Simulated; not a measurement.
# N6La3V2, PBE: a self-consistent calculation at fixed positions

Program: an electronic-structure code (development build), plane waves with its own PAW datasets. The cell is strained, with displaced atoms. It was generated, and needn't be a real material.

## Input

Lengths are in Å, energies in eV and positions fractional. Keys for the starting density, mixing and convergence are left out.

```yaml
crystal:
  lattice:
    - [-0.006491, 3.873906, 0.00983]
    - [3.902881, -0.006491, 0.005212]
    - [1.934703, 1.908264, -10.08752]
  atoms:
    - { symbol: "N", position: [0.912825, 0.418933, 0.17554] }
    - { symbol: "N", position: [0.398763, 0.918161, 0.176108] }
    - { symbol: "N", position: [0.088952, 0.583546, 0.827496] }
    - { symbol: "N", position: [0.574498, 0.094899, 0.826852] }
    - { symbol: La, position: [0.999625, 0.997207, 0.000625] }
    - { symbol: V, position: [0.393809, 0.396456, 0.202165] }
    - { symbol: V, position: [0.599158, 0.594377, 0.798841] }
    - { symbol: "N", position: [0.304469, 0.293746, 0.394036] }
    - { symbol: "N", position: [0.701848, 0.68997, 0.605479] }
    - { symbol: La, position: [0.811332, 0.819635, 0.36161] }
    - { symbol: La, position: [0.184757, 0.177031, 0.640748] }
kpoints:
  mp_grid: { grid: [5, 5, 2], shift: [0.5, 0.0, 0.0] }
magnetization:
  spin_polarized: false
scf:
  occupations: { method: fermi_dirac }
  lower_state_search: "off"
hamiltonian:
  pseudopotentials: { kind: paw }
  xc: pbe
basis:
  ecutwfc: 420
```

## Result

- Free energy: -26893.1517 eV per cell, -2444.8320 eV per atom (its zero depends on the PAW datasets)
- Energy extrapolated to zero smearing: -26893.1119 eV per cell
- Valence electrons: 89
- k-points at the start of the run: 26
- Spin: not polarised

Electrons near each atom are the smooth valence density's integral over a sphere (radii in Å: N 1.02, La 1.40, V 1.40). The spheres may overlap, only waves up to 11 Å⁻¹ are summed, and the values aren't ionic charges.

| Atom | Electrons |
|---|---|
| N 1 | 4.91 |
| N 2 | 4.90 |
| N 3 | 4.90 |
| N 4 | 4.90 |
| La 5 | 8.30 |
| V 6 | 13.25 |
| V 7 | 13.23 |
| N 8 | 4.79 |
| N 9 | 4.78 |
| La 10 | 8.28 |
| La 11 | 8.28 |

Long-wave Fourier components of the smooth valence density, as its integral over the cell times exp(-iG·r), in electrons:

| h k l | d, Å | Re | Im |
|---|---|---|---|
| 0 0 1 | 10.095 | 5.89 | -0.07 |
| 0 0 2 | 5.048 | -21.3 | 0.30 |
| 0 1 0 | 3.834 | -7.60 | -0.66 |
| 0 1 1 | 3.830 | -7.32 | -0.69 |
| 1 0 0 | 3.808 | -7.67 | -0.83 |
| 1 0 1 | 3.801 | -7.22 | -0.85 |
| 0 1 -1 | 3.380 | 7.07 | 0.45 |
| 0 1 2 | 3.372 | 8.10 | 0.58 |
| 0 0 3 | 3.365 | -12.6 | 0.33 |
| 1 0 -1 | 3.365 | 7.91 | -0.09 |
| 1 0 2 | 3.350 | 7.44 | 0.02 |
| 0 1 -2 | 2.810 | 18.4 | 0.69 |
| 1 0 -2 | 2.803 | 18.7 | 1.33 |
| 0 1 3 | 2.803 | 18.7 | 0.09 |

This state isn't known to be the ground state.
